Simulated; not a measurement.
# Cd8Ba4, a composed functional: a self-consistent calculation at fixed positions

Program: an electronic-structure code (development build), plane waves with its own PAW datasets. The cell is a known structure type with other elements put in, at an estimated volume. It was generated, and needn't be a real material.

## Input

Lengths are in Å, energies in eV and positions fractional. Keys for the starting density, mixing and convergence are left out.

```yaml
crystal:
  lattice:
    - [8.192681, 0.0, 0.0]
    - [0.0, 5.027546, 0.0]
    - [0.0, 0.0, 9.478517]
  atoms:
    - { symbol: Cd, position: [0.043, 0.25, 0.174] }
    - { symbol: Cd, position: [0.457, 0.75, 0.674] }
    - { symbol: Cd, position: [0.543, 0.25, 0.326] }
    - { symbol: Cd, position: [0.957, 0.75, 0.826] }
    - { symbol: Ba, position: [0.26029, 0.25, 0.88863] }
    - { symbol: Ba, position: [0.23971, 0.75, 0.38863] }
    - { symbol: Ba, position: [0.76029, 0.25, 0.61137] }
    - { symbol: Ba, position: [0.73971, 0.75, 0.11137] }
    - { symbol: Cd, position: [0.646, 0.25, 0.9135] }
    - { symbol: Cd, position: [0.854, 0.75, 0.4135] }
    - { symbol: Cd, position: [0.146, 0.25, 0.5865] }
    - { symbol: Cd, position: [0.354, 0.75, 0.0865] }
kpoints:
  mp_grid: { grid: [3, 4, 2], shift: [0.5, 0.0, 0.0] }
magnetization:
  spin_polarized: false
scf:
  occupations: { method: fermi_dirac, width: 0.0353 }
  lower_state_search: "off"
hamiltonian:
  pseudopotentials: { kind: paw }
  xc: { exchange: { b88: 0.18, slater: 0.82 }, correlation: vwn5 }
basis:
  ecutwfc: 420
```

## Result

- Free energy: -88555.9674 eV per cell, -7379.6640 eV per atom (its zero depends on the PAW datasets)
- Energy extrapolated to zero smearing: -88555.9480 eV per cell
- Valence electrons: 200
- k-points at the start of the run: 12
- Spin: not polarised

Electrons near each atom are the smooth valence density's integral over a sphere (radii in Å: Cd 1.40, Ba 1.40). The spheres may overlap, only waves up to 11 Å⁻¹ are summed, and the values aren't ionic charges.

| Atom | Electrons |
|---|---|
| Cd 1 | 18.68 |
| Cd 2 | 18.68 |
| Cd 3 | 18.68 |
| Cd 4 | 18.68 |
| Ba 5 | 7.44 |
| Ba 6 | 7.44 |
| Ba 7 | 7.44 |
| Ba 8 | 7.44 |
| Cd 9 | 18.79 |
| Cd 10 | 18.79 |
| Cd 11 | 18.79 |
| Cd 12 | 18.79 |

Long-wave Fourier components of the smooth valence density, as its integral over the cell times exp(-iG·r), in electrons:

| h k l | d, Å | Re | Im |
|---|---|---|---|
| 1 0 1 | 6.198 | -7.00 | 0.00 |
| 1 0 -1 | 6.198 | -7.00 | 0.00 |
| 0 0 2 | 4.739 | -3.32 | 0.00 |
| 0 1 1 | 4.441 | -9.49 | 0.00 |
| 0 1 -1 | 4.441 | 9.49 | 0.00 |
| 1 0 2 | 4.102 | -37.8 | 0.00 |
| 1 0 -2 | 4.102 | 37.8 | 0.00 |
| 2 0 0 | 4.096 | 17.0 | 0.00 |
| 1 1 1 | 3.905 | 19.4 | 0.00 |
| 1 1 -1 | 3.905 | 19.4 | 0.00 |
| 1 -1 1 | 3.905 | -19.4 | 0.00 |
| 1 -1 -1 | 3.905 | -19.4 | 0.00 |
| 2 0 1 | 3.760 | 0.98 | 0.00 |
| 2 0 -1 | 3.760 | -0.98 | 0.00 |

This state isn't known to be the ground state.
